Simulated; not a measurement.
# Nb2Si2, a composed functional: a self-consistent calculation at fixed positions

Program: an electronic-structure code (development build), plane waves with its own PAW datasets. The cell is a known structure type with other elements put in, then strained and with its atoms displaced. It was generated, and needn't be a real material.

## Input

Lengths are in Å, energies in eV and positions fractional. Keys for the starting density, mixing and convergence are left out.

```yaml
crystal:
  lattice:
    - [3.718999, 0.002491, 0.037422]
    - [1.856205, -4.886949, 0.080617]
    - [-0.035924, 0.044932, -3.567113]
  atoms:
    - { symbol: Nb, position: [0.181277, 0.690124, 0.718444] }
    - { symbol: Nb, position: [0.872379, 0.30369, 0.305373] }
    - { symbol: Si, position: [0.403276, 0.130243, 0.805122] }
    - { symbol: Si, position: [0.567598, 0.873112, 0.202842] }
kpoints:
  mp_grid: { grid: [5, 4, 5], shift: [0.5, 0.0, 0.5] }
magnetization:
  spin_polarized: false
scf:
  occupations: { method: fermi_dirac }
  lower_state_search: "off"
hamiltonian:
  pseudopotentials: { kind: paw }
  xc: { exchange: r2scan, correlation: pbe }
basis:
  ecutwfc: 500
```

## Result

- Free energy: -10404.4161 eV per cell, -2601.1040 eV per atom (its zero depends on the PAW datasets)
- Energy extrapolated to zero smearing: -10404.3791 eV per cell
- Valence electrons: 34
- k-points at the start of the run: 51
- Spin: not polarised

Electrons near each atom are the smooth valence density's integral over a sphere (radii in Å: Nb 1.40, Si 1.40). The spheres may overlap, only waves up to 11 Å⁻¹ are summed, and the values aren't ionic charges.

| Atom | Electrons |
|---|---|
| Nb 1 | 11.29 |
| Nb 2 | 11.31 |
| Si 3 | 4.20 |
| Si 4 | 4.15 |

Long-wave Fourier components of the smooth valence density, as its integral over the cell times exp(-iG·r), in electrons:

| h k l | d, Å | Re | Im |
|---|---|---|---|
| 0 1 0 | 4.887 | -3.49 | -0.18 |
| 0 0 1 | 3.566 | -3.26 | 0.30 |
| 1 0 0 | 3.477 | 6.03 | -1.79 |
| 1 1 0 | 3.473 | 5.92 | -1.63 |
| 0 1 -1 | 2.916 | 12.1 | 1.22 |
| 0 1 1 | 2.846 | -8.47 | 0.52 |
| 1 1 -1 | 2.523 | 6.65 | -0.53 |
| 1 0 -1 | 2.502 | -11.0 | 0.84 |
| 1 0 1 | 2.477 | 6.61 | -1.62 |
| 1 1 1 | 2.454 | -10.1 | 2.12 |
| 1 -1 0 | 2.453 | -10.1 | 1.87 |
| 1 2 0 | 2.448 | -10.4 | 1.27 |
| 0 2 0 | 2.443 | -7.74 | -0.30 |
| 1 2 -1 | 2.050 | 3.87 | -0.22 |

This state isn't known to be the ground state.
